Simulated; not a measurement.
# Pd4K2O5Se, r2SCAN: a self-consistent calculation at fixed positions

Program: an electronic-structure code (development build), plane waves with its own PAW datasets. The cell is a crystal's, with a point defect. It was generated, and needn't be a real material.

## Input

Lengths are in Å, energies in eV and positions fractional. Keys for the starting density, mixing and convergence are left out.

```yaml
crystal:
  lattice:
    - [3.174314, 5.444937, 0.028669]
    - [-3.097343, 5.400498, 0.026558]
    - [-3.120824, 1.818211, 6.57468]
  atoms:
    - { symbol: Pd, position: [0.011395, 0.524718, 0.999073] }
    - { symbol: Pd, position: [0.510396, 0.988354, 0.995576] }
    - { symbol: Pd, position: [0.512791, 0.483676, 0.002805] }
    - { symbol: Pd, position: [0.001368, 0.002825, 0.995491] }
    - { symbol: K, position: [0.155801, 0.656992, 0.526109] }
    - { symbol: K, position: [0.81463, 0.336393, 0.485964] }
    - { symbol: O, position: [0.144694, 0.78933, 0.83578] }
    - { symbol: O, position: [0.110812, 0.27353, 0.841679] }
    - { symbol: O, position: [0.61027, 0.239036, 0.85181] }
    - { symbol: O, position: [0.880663, 0.235281, 0.170677] }
    - { symbol: Se, position: [0.395716, 0.7249, 0.162263] }
    - { symbol: O, position: [0.876743, 0.749342, 0.135477] }
kpoints:
  mp_grid: { grid: [4, 4, 3], shift: [0.0, 0.0, 0.5] }
magnetization:
  spin_polarized: false
scf:
  occupations: { method: fermi_dirac }
  lower_state_search: "off"
hamiltonian:
  pseudopotentials: { kind: paw }
  xc: r2scan
total_charge: -1
basis:
  ecutwfc: 500
```

## Result

- Free energy: -39333.7825 eV per cell, -3277.8152 eV per atom (its zero depends on the PAW datasets)
- Energy extrapolated to zero smearing: -39333.7033 eV per cell
- Valence electrons: 137
- k-points at the start of the run: 26
- Spin: not polarised

Electrons near each atom are the smooth valence density's integral over a sphere (radii in Å: Pd 1.40, K 1.40, O 0.95, Se 1.40). The spheres may overlap, only waves up to 11 Å⁻¹ are summed, and the values aren't ionic charges.

| Atom | Electrons |
|---|---|
| Pd 1 | 17.43 |
| Pd 2 | 18.16 |
| Pd 3 | 17.77 |
| Pd 4 | 17.95 |
| K 5 | 7.86 |
| K 6 | 7.91 |
| O 7 | 5.66 |
| O 8 | 5.62 |
| O 9 | 5.75 |
| O 10 | 5.59 |
| Se 11 | 16.35 |
| O 12 | 5.74 |

Long-wave Fourier components of the smooth valence density, as its integral over the cell times exp(-iG·r), in electrons:

| h k l | d, Å | Re | Im |
|---|---|---|---|
| 0 0 1 | 6.566 | 73.6 | -6.18 |
| 1 0 0 | 5.271 | 7.07 | -3.64 |
| 1 1 0 | 5.214 | 21.7 | -2.26 |
| 0 1 1 | 5.210 | 21.0 | 9.46 |
| 1 1 1 | 4.770 | -11.7 | -5.81 |
| 1 0 -1 | 4.766 | -10.6 | -8.28 |
| 0 1 0 | 4.723 | -7.98 | 9.24 |
| 1 0 1 | 3.668 | -1.46 | 4.25 |
| 0 1 2 | 3.646 | 12.8 | 3.28 |
| 1 1 -1 | 3.627 | 11.4 | 5.46 |
| 0 0 2 | 3.283 | 45.2 | -5.73 |
| 1 1 2 | 3.203 | -7.61 | 2.39 |
| 1 0 -2 | 3.187 | 4.47 | 0.16 |
| 0 1 -1 | 3.175 | -6.04 | 2.94 |

This state isn't known to be the ground state.
